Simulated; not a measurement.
# Al3Er2Si2, r2SCAN +U: a self-consistent calculation at fixed positions

Program: an electronic-structure code (development build), plane waves with its own PAW datasets. The cell matches entry 1535325 of the Crystallography Open Database, at 1.007 times its volume per atom.

## Input

Lengths are in Å, energies in eV and positions fractional. Keys for the starting density, mixing and convergence are left out.

```yaml
crystal:
  lattice:
    - [5.03319365, 2.00504941, 0.0]
    - [5.03319365, -2.00504941, 0.0]
    - [1.21392355, 0.0, -6.44424974]
  atoms:
    - { symbol: Al, position: [0.3052, 0.3052, 0.8659] }
    - { symbol: Al, position: [0.6948, 0.6948, 0.1341] }
    - { symbol: Er, position: [0.61937, 0.61937, 0.67742], spin: 3.0 }
    - { symbol: Er, position: [0.38063, 0.38063, 0.32258], spin: -3.0 }
    - { symbol: Si, position: [0.0936, 0.0936, 0.3617] }
    - { symbol: Si, position: [0.9064, 0.9064, 0.6383] }
    - { symbol: Al, position: [0.0, 0.0, 0.0] }
kpoints:
  mp_grid: { grid: [5, 5, 3], shift: [0.5, 0.5, 0.0] }
magnetization:
  spin_polarized: true
scf:
  occupations: { method: fermi_dirac }
hamiltonian:
  pseudopotentials: { kind: paw }
  xc: r2scan
  hubbard:
    projectors: all-electron-ortho-atomic
    sites: [{ species: Er, l: f, u_eff: 3.82 }]
basis:
  ecutwfc: 500
```

## Result

- Free energy: -27102.3529 eV per cell, -3871.7647 eV per atom (its zero depends on the PAW datasets)
- Energy extrapolated to zero smearing: -27102.3217 eV per cell
- Valence electrons: 61
- k-points at the start of the run: 24
- Spin: collinear
- Total spin moment of the cell: about 0.0 μB

Electrons near each atom are the smooth valence density's integral over a sphere (radii in Å: Al 1.40, Er 1.40, Si 1.40). The spheres may overlap, only waves up to 11 Å⁻¹ are summed, and the values aren't ionic charges. The spin moments are the program's own, from other spheres that don't overlap.

| Atom | Electrons | Spin moment, μB |
|---|---|---|
| Al 1 | 2.13 | 0.00 |
| Al 2 | 2.13 | 0.00 |
| Er 3 | 19.94 | 3.06 |
| Er 4 | 19.94 | -3.06 |
| Si 5 | 3.59 | 0.00 |
| Si 6 | 3.59 | 0.00 |
| Al 7 | 2.08 | 0.00 |

Long-wave Fourier components of the smooth valence density, as its integral over the cell times exp(-iG·r), in electrons:

| h k l | d, Å | Re | Im |
|---|---|---|---|
| 0 0 1 | 6.444 | -16.3 | 0.00 |
| 1 1 0 | 4.946 | 3.62 | 0.00 |
| 1 1 1 | 4.330 | 24.7 | 0.00 |
| 0 1 0 | 3.716 | -20.5 | 0.00 |
| 1 0 0 | 3.716 | -20.5 | 0.00 |
| 1 1 -1 | 3.614 | -27.3 | 0.00 |
| 0 1 1 | 3.321 | -10.2 | 0.00 |
| 1 0 1 | 3.321 | -10.2 | 0.00 |
| 0 0 2 | 3.222 | -18.3 | 0.00 |
| 0 1 -1 | 3.127 | 26.7 | 0.00 |
| 1 0 -1 | 3.127 | 26.7 | 0.00 |
| 1 1 2 | 2.962 | -21.9 | 0.00 |
| 1 2 0 | 2.547 | 16.0 | 0.00 |
| 2 1 0 | 2.547 | 16.0 | 0.00 |

This state isn't known to be the ground state. An open f shell has many self-consistent states, and a run often ends in a higher one.
